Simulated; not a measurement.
# Cu3SbS4, r2SCAN: a self-consistent calculation at fixed positions

Program: an electronic-structure code (development build), plane waves with its own PAW datasets. The cell is a known structure type with other elements put in, at an estimated volume. It was generated, and needn't be a real material.

## Input

Lengths are in Å, energies in eV and positions fractional. Keys for the starting density, mixing and convergence are left out.

```yaml
crystal:
  lattice:
    - [0.0, 5.412063, 0.0]
    - [5.412063, 0.0, 0.0]
    - [2.706031, 2.706031, -5.392082]
  atoms:
    - { symbol: Cu, position: [0.5, 0.5, 0.0] }
    - { symbol: Sb, position: [0.0, 0.0, 0.0] }
    - { symbol: S, position: [0.61081, 0.61081, 0.26258] }
    - { symbol: S, position: [0.38919, 0.87339, 0.73742] }
    - { symbol: S, position: [0.12661, 0.12661, 0.26258] }
    - { symbol: S, position: [0.87339, 0.38919, 0.73742] }
    - { symbol: Cu, position: [0.75, 0.25, 0.5] }
    - { symbol: Cu, position: [0.25, 0.75, 0.5] }
kpoints:
  mp_grid: { grid: [4, 4, 4], shift: [0.0, 0.0, 0.5] }
magnetization:
  spin_polarized: false
scf:
  occupations: { method: fermi_dirac, width: 0.0322 }
  lower_state_search: "off"
hamiltonian:
  pseudopotentials: { kind: paw }
  xc: r2scan
basis:
  ecutwfc: 500
```

## Result

- Free energy: -30018.5727 eV per cell, -3752.3216 eV per atom (its zero depends on the PAW datasets)
- Energy extrapolated to zero smearing: -30018.5715 eV per cell
- Valence electrons: 96
- k-points at the start of the run: 11
- Spin: not polarised

Electrons near each atom are the smooth valence density's integral over a sphere (radii in Å: Cu 1.40, Sb 1.40, S 1.32). The spheres may overlap, only waves up to 11 Å⁻¹ are summed, and the values aren't ionic charges.

| Atom | Electrons |
|---|---|
| Cu 1 | 18.67 |
| Sb 2 | 13.16 |
| S 3 | 5.45 |
| S 4 | 5.45 |
| S 5 | 5.45 |
| S 6 | 5.45 |
| Cu 7 | 18.77 |
| Cu 8 | 18.77 |

Long-wave Fourier components of the smooth valence density, as its integral over the cell times exp(-iG·r), in electrons:

| h k l | d, Å | Re | Im |
|---|---|---|---|
| 0 0 1 | 5.392 | -6.56 | 0.00 |
| 1 0 1 | 4.837 | -5.88 | 0.00 |
| 0 1 0 | 4.837 | -5.88 | 0.00 |
| 0 1 1 | 4.837 | -5.88 | 0.00 |
| 1 0 0 | 4.837 | -5.88 | 0.00 |
| 1 1 1 | 3.827 | -5.67 | 0.00 |
| 1 -1 0 | 3.827 | -5.67 | 0.00 |
| 1 -1 1 | 3.121 | 53.6 | -11.1 |
| 1 1 0 | 3.121 | 53.6 | -11.1 |
| 1 1 2 | 3.121 | 53.6 | 11.1 |
| 1 -1 -1 | 3.121 | 53.6 | 11.1 |
| 0 1 2 | 2.994 | -5.52 | 0.00 |
| 0 1 -1 | 2.994 | -5.52 | 0.00 |
| 1 0 2 | 2.994 | -5.52 | 0.00 |

This state isn't known to be the ground state.
